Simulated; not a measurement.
# Ge4Rh4Lu4, r2SCAN +U: a self-consistent calculation at fixed positions

Program: an electronic-structure code (development build), plane waves with its own PAW datasets. The cell is a slab in vacuum. It was generated, and needn't be a real material.

## Input

Lengths are in Å, energies in eV and positions fractional. Keys for the starting density, mixing and convergence are left out.

```yaml
crystal:
  lattice:
    - [7.382028, 0.0, 0.0]
    - [-0.006668, -4.130858, 0.0]
    - [0.0, 0.0, 15.329499]
  atoms:
    - { symbol: Ge, position: [0.598143, 0.232132, 0.01573] }
    - { symbol: Ge, position: [0.104021, 0.767725, 0.412023] }
    - { symbol: Ge, position: [0.878275, 0.27439, 0.225983] }
    - { symbol: Ge, position: [0.389073, 0.765604, 0.198432] }
    - { symbol: Rh, position: [0.554228, 0.282136, 0.167536] }
    - { symbol: Rh, position: [0.066885, 0.767319, 0.260122] }
    - { symbol: Rh, position: [0.936483, 0.264001, 0.382931] }
    - { symbol: Rh, position: [0.430756, 0.7364, 0.04126] }
    - { symbol: Lu, position: [0.288878, 0.234603, 0.325728] }
    - { symbol: Lu, position: [0.794307, 0.759073, 0.100831] }
    - { symbol: Lu, position: [0.185492, 0.252248, 0.106163] }
    - { symbol: Lu, position: [0.692159, 0.747614, 0.320206] }
kpoints:
  mp_grid: { grid: [3, 4, 1], shift: [0.5, 0.0, 0.0] }
magnetization:
  spin_polarized: false
scf:
  occupations: { method: fermi_dirac }
  lower_state_search: "off"
hamiltonian:
  pseudopotentials: { kind: paw }
  xc: r2scan
  hubbard:
    projectors: all-electron-ortho-atomic
    sites: [{ species: Rh, l: d, u_eff: 2.74 }]
basis:
  ecutwfc: 500
```

## Result

- Free energy: -101844.7567 eV per cell, -8487.0631 eV per atom (its zero depends on the PAW datasets)
- Energy extrapolated to zero smearing: -101844.6185 eV per cell
- Valence electrons: 224
- k-points at the start of the run: 7
- Spin: not polarised

Electrons near each atom are the smooth valence density's integral over a sphere (radii in Å: Ge 1.40, Rh 1.40, Lu 1.40). The spheres may overlap, only waves up to 11 Å⁻¹ are summed, and the values aren't ionic charges.

| Atom | Electrons |
|---|---|
| Ge 1 | 13.20 |
| Ge 2 | 13.20 |
| Ge 3 | 13.41 |
| Ge 4 | 13.47 |
| Rh 5 | 16.73 |
| Rh 6 | 16.70 |
| Rh 7 | 16.53 |
| Rh 8 | 16.51 |
| Lu 9 | 22.97 |
| Lu 10 | 22.91 |
| Lu 11 | 22.81 |
| Lu 12 | 22.83 |

Eigenvalues of the Hubbard occupation matrices (for one spin):

- Rh 5 4d: 0.82 0.83 0.86 0.87 0.88
- Rh 6 4d: 0.82 0.83 0.86 0.87 0.88
- Rh 7 4d: 0.81 0.82 0.87 0.88 0.90
- Rh 8 4d: 0.82 0.83 0.86 0.88 0.90

Long-wave Fourier components of the smooth valence density, as the integral over the cell of the density times exp(-iG·r), in electrons:

| h k l | d, Å | Re | Im |
|---|---|---|---|
| 0 0 1 | 15.329 | 36.7 | -155 |
| 0 0 2 | 7.665 | -28.7 | -14.3 |
| 1 0 0 | 7.382 | 0.57 | -1.26 |
| 1 0 1 | 6.651 | -37.3 | -1.38 |
| 1 0 -1 | 6.651 | -32.8 | 15.8 |
| 1 0 2 | 5.317 | -6.93 | 24.4 |
| 1 0 -2 | 5.317 | -15.3 | -21.7 |
| 0 0 3 | 5.110 | 30.3 | -36.2 |
| 1 0 3 | 4.202 | -10.4 | -6.19 |
| 1 0 -3 | 4.202 | -5.01 | 10.5 |
| 0 1 0 | 4.131 | 0.86 | 0.31 |
| 0 1 1 | 3.989 | -0.80 | -2.63 |
| 0 1 -1 | 3.989 | -2.02 | -2.38 |
| 0 0 4 | 3.832 | -27.6 | -36.6 |

This state isn't known to be the ground state.
